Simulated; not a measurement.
# O4Sr2Zr, r2SCAN: a self-consistent calculation at fixed positions

Program: an electronic-structure code (development build), plane waves with its own PAW datasets. The cell is a known structure type with other elements put in, then strained and with its atoms displaced. It was generated, and needn't be a real material.

## Input

Lengths are in Å, energies in eV and positions fractional. Keys for the starting density, mixing and convergence are left out.

```yaml
crystal:
  lattice:
    - [-0.000757, 4.047732, -0.075384]
    - [4.040186, -0.000757, 0.061584]
    - [1.920209, 2.145291, -6.734058]
  atoms:
    - { symbol: O, position: [0.193567, 0.159226, 0.648004] }
    - { symbol: O, position: [0.854454, 0.857411, 0.318614] }
    - { symbol: Sr, position: [0.350116, 0.348839, 0.28685] }
    - { symbol: Sr, position: [0.59173, 0.638515, 0.707561] }
    - { symbol: Zr, position: [0.957268, 0.014556, 0.993339] }
    - { symbol: O, position: [0.487656, 0.995938, 0.986053] }
    - { symbol: O, position: [0.002716, 0.504471, 0.993708] }
kpoints:
  mp_grid: { grid: [5, 5, 3], shift: [0.0, 0.5, 0.0] }
magnetization:
  spin_polarized: false
scf:
  occupations: { method: fermi_dirac, width: 0.023 }
  lower_state_search: "off"
hamiltonian:
  pseudopotentials: { kind: paw }
  xc: r2scan
basis:
  ecutwfc: 500
```

## Result

- Free energy: -13592.2361 eV per cell, -1941.7480 eV per atom (its zero depends on the PAW datasets)
- Energy extrapolated to zero smearing: -13592.2361 eV per cell
- Valence electrons: 56
- k-points at the start of the run: 38
- Spin: not polarised

Electrons near each atom are the smooth valence density's integral over a sphere (radii in Å: O 0.95, Sr 1.40, Zr 1.40). The spheres may overlap, only waves up to 11 Å⁻¹ are summed, and the values aren't ionic charges.

| Atom | Electrons |
|---|---|
| O 1 | 5.63 |
| O 2 | 5.63 |
| Sr 3 | 8.03 |
| Sr 4 | 8.02 |
| Zr 5 | 10.60 |
| O 6 | 5.84 |
| O 7 | 5.83 |

Long-wave Fourier components of the smooth valence density, as its integral over the cell times exp(-iG·r), in electrons:

| h k l | d, Å | Re | Im |
|---|---|---|---|
| 0 0 1 | 6.721 | 11.5 | 0.46 |
| 1 0 1 | 3.914 | 6.77 | 0.12 |
| 0 1 0 | 3.900 | 6.22 | -1.04 |
| 0 1 1 | 3.836 | 4.23 | -0.03 |
| 1 0 0 | 3.835 | 3.67 | -0.87 |
| 0 0 2 | 3.361 | 2.40 | 0.47 |
| 1 0 2 | 3.059 | 5.38 | 2.64 |
| 0 1 -1 | 3.046 | 5.38 | 0.88 |
| 0 1 2 | 2.956 | 5.09 | -0.17 |
| 1 0 -1 | 2.950 | 4.39 | 4.67 |
| 1 1 1 | 2.859 | 13.9 | 1.58 |
| 1 -1 0 | 2.858 | 13.7 | 2.06 |
| 1 -1 1 | 2.676 | -10.2 | 0.70 |
| 1 1 2 | 2.635 | -11.2 | -0.80 |

This state isn't known to be the ground state.
